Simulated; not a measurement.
# Gd2Mn10, r2SCAN: a self-consistent calculation at fixed positions

Program: an electronic-structure code (development build), plane waves with its own PAW datasets. The cell is a known structure type with other elements put in, at an estimated volume. It was generated, and needn't be a real material.

## Input

Lengths are in Å, energies in eV and positions fractional. Keys for the starting density, mixing and convergence are left out.

```yaml
crystal:
  lattice:
    - [0.0, 9.06475353, 0.0]
    - [-2.61677126, 4.53237677, 4.09797231]
    - [2.61677126, 4.53237677, 4.09797231]
  atoms:
    - { symbol: Gd, position: [0.0, 0.0, 0.0], spin: 7.0 }
    - { symbol: Gd, position: [0.5, 0.5, 0.5], spin: -7.0 }
    - { symbol: Mn, position: [0.25, 0.25, 0.25], spin: 4.5 }
    - { symbol: Mn, position: [0.75, 0.75, 0.75], spin: -4.5 }
    - { symbol: Mn, position: [0.0, 0.0, 0.5], spin: 4.5 }
    - { symbol: Mn, position: [0.5, 0.5, 0.0], spin: -4.5 }
    - { symbol: Mn, position: [0.0, 0.5, 0.0], spin: 4.5 }
    - { symbol: Mn, position: [0.5, 0.0, 0.5], spin: -4.5 }
    - { symbol: Mn, position: [0.33335, 5.0e-05, 0.99995], spin: 4.5 }
    - { symbol: Mn, position: [0.83335, 0.50005, 0.49995], spin: -4.5 }
    - { symbol: Mn, position: [0.16665, 0.50005, 0.49995], spin: 4.5 }
    - { symbol: Mn, position: [0.66665, 5.0e-05, 0.99995], spin: -4.5 }
kpoints:
  mp_grid: { grid: [3, 4, 4], shift: [0.0, 0.0, 0.0] }
magnetization:
  spin_polarized: true
scf:
  occupations: { method: fermi_dirac }
hamiltonian:
  pseudopotentials: { kind: paw }
  xc: r2scan
basis:
  ecutwfc: 500
```

## Result

- Free energy: -57731.7728 eV per cell, -4810.9811 eV per atom (its zero depends on the PAW datasets)
- Energy extrapolated to zero smearing: -57731.5915 eV per cell
- Valence electrons: 186
- k-points at the start of the run: 26
- Spin: collinear
- Total spin moment of the cell: about -6.9 μB

Electrons near each atom are the smooth valence density's integral over a sphere (radii in Å: Gd 1.40, Mn 1.40). The spheres may overlap, only waves up to 11 Å⁻¹ are summed, and the values aren't ionic charges. The spin moments are the program's own, from other spheres that don't overlap.

| Atom | Electrons | Spin moment, μB |
|---|---|---|
| Gd 1 | 15.74 | -7.20 |
| Gd 2 | 15.74 | -7.20 |
| Mn 3 | 14.55 | 3.39 |
| Mn 4 | 14.55 | 3.39 |
| Mn 5 | 14.55 | 3.39 |
| Mn 6 | 14.55 | 3.39 |
| Mn 7 | 14.55 | 3.39 |
| Mn 8 | 14.55 | 3.39 |
| Mn 9 | 14.59 | -3.16 |
| Mn 10 | 14.59 | -3.16 |
| Mn 11 | 14.59 | -3.16 |
| Mn 12 | 14.59 | -3.16 |

Long-wave Fourier components of the smooth valence density, as its integral over the cell times exp(-iG·r), in electrons:

| h k l | d, Å | Re | Im |
|---|---|---|---|
| 1 0 1 | 4.532 | -22.9 | -0.01 |
| 1 1 0 | 4.532 | -22.9 | 0.01 |
| 2 1 1 | 4.532 | -22.9 | 0.00 |
| 0 1 1 | 4.098 | 1.69 | 0.00 |
| 1 1 2 | 3.040 | 20.9 | -0.01 |
| 1 2 1 | 3.040 | 20.9 | 0.01 |
| 1 0 -1 | 3.040 | 20.9 | 0.01 |
| 1 -1 0 | 3.040 | 20.9 | -0.01 |
| 2 2 2 | 3.040 | 20.9 | 0.00 |
| 2 0 0 | 3.040 | 20.9 | 0.00 |
| 0 1 -1 | 2.617 | 37.2 | -0.02 |
| 3 1 2 | 2.617 | 37.2 | 0.01 |
| 3 2 1 | 2.617 | 37.2 | -0.01 |
| 2 0 2 | 2.266 | 49.1 | -0.01 |

This state isn't known to be the ground state.
